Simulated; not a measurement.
# SrCd2Sb2, PBE: a self-consistent calculation at fixed positions

Program: an electronic-structure code (development build), plane waves with its own PAW datasets. The cell is a slab in vacuum. It was generated, and needn't be a real material.

## Input

Lengths are in Å, energies in eV and positions fractional. Keys for the starting density, mixing and convergence are left out.

```yaml
crystal:
  lattice:
    - [4.736454, 0.0, 0.0]
    - [2.274283, 4.039399, 0.0]
    - [0.0, 0.0, 22.89541671]
  atoms:
    - { symbol: Sr, position: [0.011848, 0.062028, 0.50767462] }
    - { symbol: Cd, position: [0.31187, 0.307229, 0.37125334] }
    - { symbol: Cd, position: [0.678622, 0.637875, 0.62874666] }
    - { symbol: Sb, position: [0.271008, 0.329388, 0.5900617] }
    - { symbol: Sb, position: [0.683013, 0.643606, 0.41474146] }
kpoints:
  mp_grid: { grid: [4, 5, 1], shift: [0.0, 0.0, 0.0] }
magnetization:
  spin_polarized: false
scf:
  occupations: { method: fermi_dirac }
  lower_state_search: "off"
hamiltonian:
  pseudopotentials: { kind: paw }
  xc: pbe
efield:
  axis: 3
  dipole_correction: true
basis:
  ecutwfc: 420
```

## Result

- Free energy: -33022.8666 eV per cell, -6604.5733 eV per atom (its zero depends on the PAW datasets)
- Energy extrapolated to zero smearing: -33022.8566 eV per cell
- Valence electrons: 80
- k-points at the start of the run: 11
- Spin: not polarised

Electrons near each atom are the smooth valence density's integral over a sphere (radii in Å: Sr 1.40, Cd 1.40, Sb 1.40). The spheres may overlap, only waves up to 11 Å⁻¹ are summed, and the values aren't ionic charges.

| Atom | Electrons |
|---|---|
| Sr 1 | 8.07 |
| Cd 2 | 18.65 |
| Cd 3 | 18.71 |
| Sb 4 | 13.27 |
| Sb 5 | 13.16 |

Long-wave Fourier components of the smooth valence density, as its integral over the cell times exp(-iG·r), in electrons:

| h k l | d, Å | Re | Im |
|---|---|---|---|
| 0 0 1 | 22.895 | -62.5 | 0.85 |
| 0 0 2 | 11.448 | 20.4 | -1.27 |
| 0 0 3 | 7.632 | 21.9 | 1.10 |
| 0 0 4 | 5.724 | -42.8 | -0.53 |
| 0 0 5 | 4.579 | 35.7 | -0.02 |
| 1 0 0 | 4.127 | -12.7 | -1.76 |
| 1 0 1 | 4.062 | -1.92 | 2.53 |
| 1 0 -1 | 4.062 | 17.5 | 0.12 |
| 1 1 0 | 4.044 | -26.4 | -9.70 |
| 0 1 0 | 4.039 | -22.1 | -6.13 |
| 1 1 1 | 3.983 | 28.4 | 9.94 |
| 1 1 -1 | 3.983 | 8.94 | 6.34 |
| 0 1 1 | 3.978 | 5.89 | 2.51 |
| 0 1 -1 | 3.978 | 24.9 | 7.35 |

This state isn't known to be the ground state.
